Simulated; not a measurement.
# Sn2S4, r2SCAN: a self-consistent calculation at fixed positions

Program: an electronic-structure code (development build), plane waves with its own PAW datasets. The cell is a known structure type with other elements put in, at an estimated volume, with no exact symmetry. It was generated, and needn't be a real material.

## Input

Lengths are in Å, energies in eV and positions fractional. Keys for the starting density, mixing and convergence are left out.

```yaml
crystal:
  lattice:
    - [5.35778861, 2.97074173, 0.05165745]
    - [-1.86411063, 3.10615563, -0.0127906]
    - [3.66015076, -0.06185072, 5.30122756]
  atoms:
    - { symbol: Sn, position: [0.967468, 0.975323, 0.030242] }
    - { symbol: Sn, position: [0.532978, 0.397138, 0.968255] }
    - { symbol: S, position: [0.197879, 0.106312, 0.268751] }
    - { symbol: S, position: [0.718218, 0.523176, 0.284543] }
    - { symbol: S, position: [0.31697, 0.324448, 0.717513] }
    - { symbol: S, position: [0.820324, 0.818312, 0.722144] }
kpoints:
  mp_grid: { grid: [4, 5, 4], shift: [0.0, 0.5, 0.0] }
magnetization:
  spin_polarized: false
scf:
  occupations: { method: fermi_dirac }
  lower_state_search: "off"
hamiltonian:
  pseudopotentials: { kind: paw }
  xc: r2scan
basis:
  ecutwfc: 500
```

## Result

- Free energy: -15701.3306 eV per cell, -2616.8884 eV per atom (its zero depends on the PAW datasets)
- Energy extrapolated to zero smearing: -15701.3300 eV per cell
- Valence electrons: 52
- k-points at the start of the run: 42
- Spin: not polarised

Electrons near each atom are the smooth valence density's integral over a sphere (radii in Å: Sn 1.40, S 1.32). The spheres may overlap, only waves up to 11 Å⁻¹ are summed, and the values aren't ionic charges.

| Atom | Electrons |
|---|---|
| Sn 1 | 12.52 |
| Sn 2 | 12.35 |
| S 3 | 5.38 |
| S 4 | 5.57 |
| S 5 | 5.34 |
| S 6 | 5.50 |

Long-wave Fourier components of the smooth valence density, as the integral over the cell of the density times exp(-iG·r), in electrons:

| h k l | d, Å | Re | Im |
|---|---|---|---|
| 1 0 1 | 5.333 | 0.20 | -0.59 |
| 0 0 1 | 5.268 | 18.8 | 0.07 |
| 1 0 0 | 5.255 | 0.65 | 4.54 |
| 0 1 -1 | 3.431 | 2.42 | -1.19 |
| 0 1 0 | 3.417 | 0.93 | -5.49 |
| 1 -1 1 | 3.164 | 9.14 | -3.22 |
| 1 1 0 | 3.071 | 10.9 | 5.28 |
| 1 0 2 | 3.069 | -1.07 | -2.95 |
| 2 0 1 | 3.061 | 10.8 | 0.79 |
| 1 0 -1 | 3.025 | 0.03 | 6.54 |
| 1 -1 2 | 2.730 | 8.15 | -3.48 |
| 1 -1 0 | 2.695 | 19.0 | -8.31 |
| 2 0 2 | 2.666 | 22.3 | -1.07 |
| 1 1 1 | 2.656 | 6.30 | 3.59 |

This state isn't known to be the ground state.
